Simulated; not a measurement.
# Sn4Sm4Ag4, LDA: a self-consistent calculation at fixed positions

Program: an electronic-structure code (development build), plane waves with its own PAW datasets. The cell is disordered. It was generated, and needn't be a real material.

## Input

Lengths are in Å, energies in eV and positions fractional. Keys for the starting density, mixing and convergence are left out.

```yaml
crystal:
  lattice:
    - [6.897071, -0.031487, -0.042728]
    - [-0.02728, 7.472191, -0.616592]
    - [-1.320849, 0.095186, 6.01251]
  atoms:
    - { symbol: Sn, position: [0.396423, 0.301377, 0.826243] }
    - { symbol: Sn, position: [0.585367, 0.510042, 0.38372] }
    - { symbol: Sn, position: [0.554107, 0.127066, 0.511511] }
    - { symbol: Sn, position: [0.167276, 0.699128, 0.079836] }
    - { symbol: Sm, position: [0.199336, 0.301128, 0.222251] }
    - { symbol: Sm, position: [0.002907, 0.470164, 0.650035] }
    - { symbol: Sm, position: [0.337435, 0.785378, 0.57666] }
    - { symbol: Sm, position: [0.714889, 0.651889, 0.985248] }
    - { symbol: Ag, position: [0.001934, 0.968442, 0.755665] }
    - { symbol: Ag, position: [0.86772, 0.060604, 0.317679] }
    - { symbol: Ag, position: [0.414577, 0.979646, 0.048061] }
    - { symbol: Ag, position: [0.787324, 0.232495, 0.92059] }
kpoints:
  mp_grid: { grid: [3, 3, 3], shift: [0.5, 0.0, 0.5] }
magnetization:
  spin_polarized: false
scf:
  occupations: { method: fermi_dirac }
  lower_state_search: "off"
hamiltonian:
  pseudopotentials: { kind: paw }
  xc: lda
basis:
  ecutwfc: 420
```

## Result

- Free energy: -85528.7845 eV per cell, -7127.3987 eV per atom (its zero depends on the PAW datasets)
- Energy extrapolated to zero smearing: -85527.1587 eV per cell
- Valence electrons: 196
- k-points at the start of the run: 14
- Spin: not polarised

Electrons near each atom are the smooth valence density's integral over a sphere (radii in Å: Sn 1.40, Sm 1.40, Ag 1.40). The spheres may overlap, only waves up to 11 Å⁻¹ are summed, and the values aren't ionic charges.

| Atom | Electrons |
|---|---|
| Sn 1 | 12.43 |
| Sn 2 | 12.39 |
| Sn 3 | 12.44 |
| Sn 4 | 12.38 |
| Sm 5 | 13.80 |
| Sm 6 | 13.80 |
| Sm 7 | 13.77 |
| Sm 8 | 13.72 |
| Ag 9 | 18.01 |
| Ag 10 | 18.04 |
| Ag 11 | 18.12 |
| Ag 12 | 18.19 |

Long-wave Fourier components of the smooth valence density, as its integral over the cell times exp(-iG·r), in electrons:

| h k l | d, Å | Re | Im |
|---|---|---|---|
| 0 1 0 | 7.480 | 17.9 | -17.4 |
| 1 0 0 | 6.726 | 0.19 | 1.21 |
| 0 0 1 | 5.991 | 15.9 | 7.33 |
| 1 0 -1 | 5.066 | 2.73 | -9.63 |
| 1 -1 0 | 5.058 | -12.9 | 1.29 |
| 1 1 0 | 4.947 | 18.4 | 1.10 |
| 0 1 -1 | 4.838 | 4.84 | 1.44 |
| 0 1 1 | 4.529 | 3.15 | 0.31 |
| 1 1 -1 | 4.275 | -8.77 | -13.4 |
| 1 -1 -1 | 4.118 | -19.2 | -2.64 |
| 1 0 1 | 4.050 | -0.54 | 9.96 |
| 0 2 0 | 3.740 | 6.17 | -9.94 |
| 1 -1 1 | 3.653 | 12.4 | -18.3 |
| 1 1 1 | 3.477 | -11.7 | -1.20 |

This state isn't known to be the ground state.
